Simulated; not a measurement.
# Br6Cs2, a composed functional: a self-consistent calculation at fixed positions

Program: an electronic-structure code (development build), plane waves with its own PAW datasets. The cell is a crystal's, with a point defect. It was generated, and needn't be a real material.

## Input

Lengths are in Å, energies in eV and positions fractional. Keys for the starting density, mixing and convergence are left out.

```yaml
crystal:
  lattice:
    - [-0.004666, 5.247603, 5.256451]
    - [5.258718, -0.004174, 5.255959]
    - [5.252048, 5.240441, 0.002496]
  atoms:
    - { symbol: Br, position: [0.787335, 0.220954, 0.205994] }
    - { symbol: Br, position: [0.245177, 0.691519, 0.301847] }
    - { symbol: Br, position: [0.331353, 0.72755, 0.746397] }
    - { symbol: Br, position: [0.785571, 0.250286, 0.710288] }
    - { symbol: Br, position: [0.24734, 0.320016, 0.716855] }
    - { symbol: Br, position: [0.814421, 0.71741, 0.185797] }
    - { symbol: Cs, position: [0.194599, 0.256884, 0.343706] }
    - { symbol: Cs, position: [0.814564, 0.700245, 0.759465] }
kpoints:
  mp_grid: { grid: [3, 3, 3], shift: [0.0, 0.0, 0.0] }
magnetization:
  spin_polarized: false
scf:
  occupations: { method: gaussian, width: 0.2547 }
  lower_state_search: "off"
hamiltonian:
  pseudopotentials: { kind: paw }
  xc: { exchange: { rpw86: 0.88, rpbe: 0.12 }, correlation: vwn5 }
basis:
  ecutwfc: 420
```

## Result

- Free energy: -28699.2395 eV per cell, -3587.4049 eV per atom (its zero depends on the PAW datasets)
- Energy extrapolated to zero smearing: -28699.0189 eV per cell
- Valence electrons: 60
- k-points at the start of the run: 14
- Spin: not polarised

Electrons near each atom are the smooth valence density's integral over a sphere (radii in Å: Br 1.40, Cs 1.40). The spheres may overlap, only waves up to 11 Å⁻¹ are summed, and the values aren't ionic charges.

| Atom | Electrons |
|---|---|
| Br 1 | 5.88 |
| Br 2 | 5.89 |
| Br 3 | 5.89 |
| Br 4 | 5.94 |
| Br 5 | 5.92 |
| Br 6 | 5.91 |
| Cs 7 | 6.75 |
| Cs 8 | 6.74 |

Long-wave Fourier components of the smooth valence density, as its integral over the cell times exp(-iG·r), in electrons:

| h k l | d, Å | Re | Im |
|---|---|---|---|
| 1 0 0 | 6.070 | 7.13 | -0.06 |
| 0 1 0 | 6.069 | -7.67 | -0.23 |
| 1 1 1 | 6.063 | 1.97 | -0.25 |
| 0 0 1 | 6.059 | -4.00 | 1.76 |
| 0 1 1 | 5.258 | -0.90 | 2.19 |
| 1 1 0 | 5.255 | -1.56 | 0.63 |
| 1 0 1 | 5.246 | -1.22 | 4.44 |
| 1 -1 0 | 3.718 | -0.37 | 4.44 |
| 1 2 1 | 3.717 | 1.56 | 1.12 |
| 1 0 -1 | 3.716 | 0.33 | 9.08 |
| 2 1 1 | 3.714 | -0.94 | -3.13 |
| 0 1 -1 | 3.712 | 1.50 | 5.45 |
| 1 1 2 | 3.710 | -0.67 | -2.63 |
| 0 2 1 | 3.172 | -1.73 | -1.20 |

This state isn't known to be the ground state.
